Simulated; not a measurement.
# RbH, a composed functional: a self-consistent calculation at fixed positions

Program: an electronic-structure code (development build), plane waves with its own PAW datasets. The cell matches entry 4106785 of the Crystallography Open Database, at 1.036 times its volume per atom.

## Input

Lengths are in Å, energies in eV and positions fractional. Keys for the starting density, mixing and convergence are left out.

```yaml
crystal:
  lattice:
    - [0.0, 3.048993, 3.048993]
    - [3.048993, 0.0, 3.048993]
    - [3.048993, 3.048993, 0.0]
  atoms:
    - { symbol: Rb, position: [0.0, 0.0, 0.0] }
    - { symbol: H, position: [0.5, 0.5, 0.5] }
kpoints:
  mp_grid: { grid: [3, 3, 3], shift: [0, 0, 0] }
magnetization:
  spin_polarized: false
scf:
  occupations: { method: gaussian, width: 0.1012 }
hamiltonian:
  pseudopotentials: { kind: paw }
  xc:
    exchange: pbe
    correlation: pbe
    exx: { coeff: 0.22, omega: 0.302 }
basis:
  ecutwfc: 420
```

## Result

The hybrid ran on the mesh above. Its free energy and density were then corrected to a 5×5×5 mesh, by adding the change that a PBE run showed between the two meshes.

- Free energy: -3285.7290 eV per cell, -1642.8645 eV per atom (its zero depends on the PAW datasets)
- Valence electrons: 10
- k-points at the start of the run: 4
- Spin: not polarised

Electrons near each atom are the smooth valence density's integral over a sphere (radii in Å: Rb 1.40, H 0.66). The spheres may overlap, only waves up to 11 Å⁻¹ are summed, and the values aren't ionic charges.

| Atom | Electrons |
|---|---|
| Rb 1 | 7.46 |
| H 2 | 0.59 |

Long-wave Fourier components of the smooth valence density, as its integral over the cell times exp(-iG·r), in electrons:

| h k l | d, Å | Re | Im |
|---|---|---|---|
| 0 1 0 | 3.521 | 4.03 | 0.00 |
| 1 0 0 | 3.521 | 4.03 | 0.00 |
| 1 1 1 | 3.521 | 4.03 | 0.00 |
| 0 0 1 | 3.521 | 4.03 | 0.00 |
| 0 1 1 | 3.049 | 5.16 | 0.00 |
| 1 0 1 | 3.049 | 5.16 | 0.00 |
| 1 1 0 | 3.049 | 5.16 | 0.00 |
| 1 1 2 | 2.156 | 2.77 | 0.00 |
| 1 2 1 | 2.156 | 2.77 | 0.00 |
| 1 -1 0 | 2.156 | 2.77 | 0.00 |
| 2 1 1 | 2.156 | 2.77 | 0.00 |
| 0 1 -1 | 2.156 | 2.77 | 0.00 |
| 1 0 -1 | 2.156 | 2.77 | 0.00 |
| 0 1 2 | 1.839 | 1.03 | 0.00 |

This state isn't known to be the ground state.
